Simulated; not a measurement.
# ZrNi5, r2SCAN0: a self-consistent calculation at fixed positions

Program: an electronic-structure code (development build), plane waves with its own PAW datasets. The cell is strained, with displaced atoms. It was generated, and needn't be a real material.

## Input

Lengths are in Å, energies in eV and positions fractional. Keys for the starting density, mixing and convergence are left out.

```yaml
crystal:
  lattice:
    - [-0.003654, 3.308699, 3.308287]
    - [3.300023, 0.007824, 3.29681]
    - [3.320872, 3.318072, -0.013026]
  atoms:
    - { symbol: Zr, position: [0.998547, 0.995059, 0.013942] }
    - { symbol: Ni, position: [0.245901, 0.250557, 0.267859] }
    - { symbol: Ni, position: [0.637088, 0.61051, 0.627386] }
    - { symbol: Ni, position: [0.112296, 0.633816, 0.618757] }
    - { symbol: Ni, position: [0.637566, 0.626336, 0.124242] }
    - { symbol: Ni, position: [0.6285, 0.108854, 0.619168] }
kpoints:
  mp_grid: { grid: [3, 3, 3], shift: [0, 0, 0] }
magnetization:
  spin_polarized: false
scf:
  occupations: { method: cold, width: 0.1619 }
hamiltonian:
  pseudopotentials: { kind: paw }
  xc: r2scan0
basis:
  ecutwfc: 500
```

## Result

The hybrid ran on the mesh above. Its free energy and density were then corrected to a 5×5×5 mesh, by adding the change that an r2SCAN run showed between the two meshes.

- Free energy: -33406.0882 eV per cell, -5567.6814 eV per atom (its zero depends on the PAW datasets)
- Valence electrons: 102
- k-points at the start of the run: 14
- Spin: not polarised

Electrons near each atom are the smooth valence density's integral over a sphere (radii in Å: Zr 1.40, Ni 1.38). The spheres may overlap, only waves up to 11 Å⁻¹ are summed, and the values aren't ionic charges.

| Atom | Electrons |
|---|---|
| Zr 1 | 9.95 |
| Ni 2 | 17.66 |
| Ni 3 | 18.15 |
| Ni 4 | 18.19 |
| Ni 5 | 18.14 |
| Ni 6 | 18.18 |

Long-wave Fourier components of the smooth valence density, as its integral over the cell times exp(-iG·r), in electrons:

| h k l | d, Å | Re | Im |
|---|---|---|---|
| 0 0 1 | 3.839 | -16.2 | 5.04 |
| 1 0 0 | 3.825 | -10.7 | 9.01 |
| 1 1 1 | 3.819 | -11.4 | -7.54 |
| 0 1 0 | 3.807 | -13.1 | 7.23 |
| 0 1 1 | 3.312 | -8.84 | 1.19 |
| 1 0 1 | 3.309 | -9.56 | 0.65 |
| 1 1 0 | 3.309 | -10.4 | -0.05 |
| 1 0 -1 | 2.350 | 15.9 | 1.13 |
| 1 1 2 | 2.347 | 15.5 | 1.19 |
| 0 1 -1 | 2.341 | 15.7 | 1.29 |
| 2 1 1 | 2.340 | 15.9 | -2.51 |
| 1 -1 0 | 2.335 | 15.9 | -2.68 |
| 1 2 1 | 2.332 | 16.1 | -5.78 |
| 0 1 2 | 2.004 | 21.1 | 24.2 |

This state isn't known to be the ground state.
